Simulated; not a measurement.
# LiRhF5, PBE: a self-consistent calculation at fixed positions

Program: an electronic-structure code (development build), plane waves with its own PAW datasets. The cell is a crystal's, with a point defect. It was generated, and needn't be a real material.

## Input

Lengths are in Å, energies in eV and positions fractional. Keys for the starting density, mixing and convergence are left out.

```yaml
crystal:
  lattice:
    - [2.493709, 4.312021, 0.00362]
    - [-2.493474, 4.311886, 0.003006]
    - [0.000475, -2.871192, 4.489717]
  atoms:
    - { symbol: Li, position: [0.503865, 0.49408, 0.499911] }
    - { symbol: Rh, position: [0.993661, 0.987707, 0.984257], spin: 1.0 }
    - { symbol: F, position: [0.223883, 0.897913, 0.753153] }
    - { symbol: F, position: [0.630617, 0.233857, 0.751304] }
    - { symbol: F, position: [0.897384, 0.650091, 0.77321] }
    - { symbol: F, position: [0.756752, 0.120037, 0.237592] }
    - { symbol: F, position: [0.363327, 0.758787, 0.236924] }
kpoints:
  mp_grid: { grid: [5, 5, 4], shift: [0.5, 0.5, 0.5] }
magnetization:
  spin_polarized: true
scf:
  occupations: { method: fermi_dirac }
hamiltonian:
  pseudopotentials: { kind: paw }
  xc: pbe
basis:
  ecutwfc: 420
```

## Result

- Free energy: -10647.1845 eV per cell, -1521.0264 eV per atom (its zero depends on the PAW datasets)
- Energy extrapolated to zero smearing: -10647.1114 eV per cell
- Valence electrons: 55
- k-points at the start of the run: 50
- Spin: collinear
- Total spin moment of the cell: about 1.0 μB

Electrons near each atom are the smooth valence density's integral over a sphere (radii in Å: Li 1.40, Rh 1.40, F 0.96). The spheres may overlap, only waves up to 11 Å⁻¹ are summed, and the values aren't ionic charges. The spin moments are the program's own, from other spheres that don't overlap.

| Atom | Electrons | Spin moment, μB |
|---|---|---|
| Li 1 | 3.18 | 0.00 |
| Rh 2 | 17.70 | 0.42 |
| F 3 | 6.74 | 0.08 |
| F 4 | 6.73 | 0.06 |
| F 5 | 6.83 | 0.03 |
| F 6 | 6.72 | 0.07 |
| F 7 | 6.71 | 0.07 |

Long-wave Fourier components of the smooth valence density, as its integral over the cell times exp(-iG·r), in electrons:

| h k l | d, Å | Re | Im |
|---|---|---|---|
| 0 0 1 | 4.492 | 13.0 | 7.63 |
| 1 0 0 | 4.113 | 8.37 | 4.25 |
| 0 1 0 | 4.112 | 17.4 | 5.44 |
| 1 1 -1 | 4.105 | 12.7 | 6.65 |
| 1 1 0 | 3.634 | 24.9 | 3.55 |
| 0 1 -1 | 3.634 | 14.1 | 3.50 |
| 1 0 -1 | 3.634 | 14.6 | -5.49 |
| 1 0 1 | 2.657 | 10.9 | 6.22 |
| 0 1 1 | 2.657 | 10.5 | 0.09 |
| 1 1 -2 | 2.653 | 1.77 | -0.14 |
| 1 -1 0 | 2.494 | -2.56 | -5.94 |
| 2 1 -1 | 2.491 | 0.23 | 4.51 |
| 1 2 -1 | 2.490 | 0.27 | -1.49 |
| 1 1 1 | 2.287 | 4.66 | -2.73 |

This state isn't known to be the ground state.
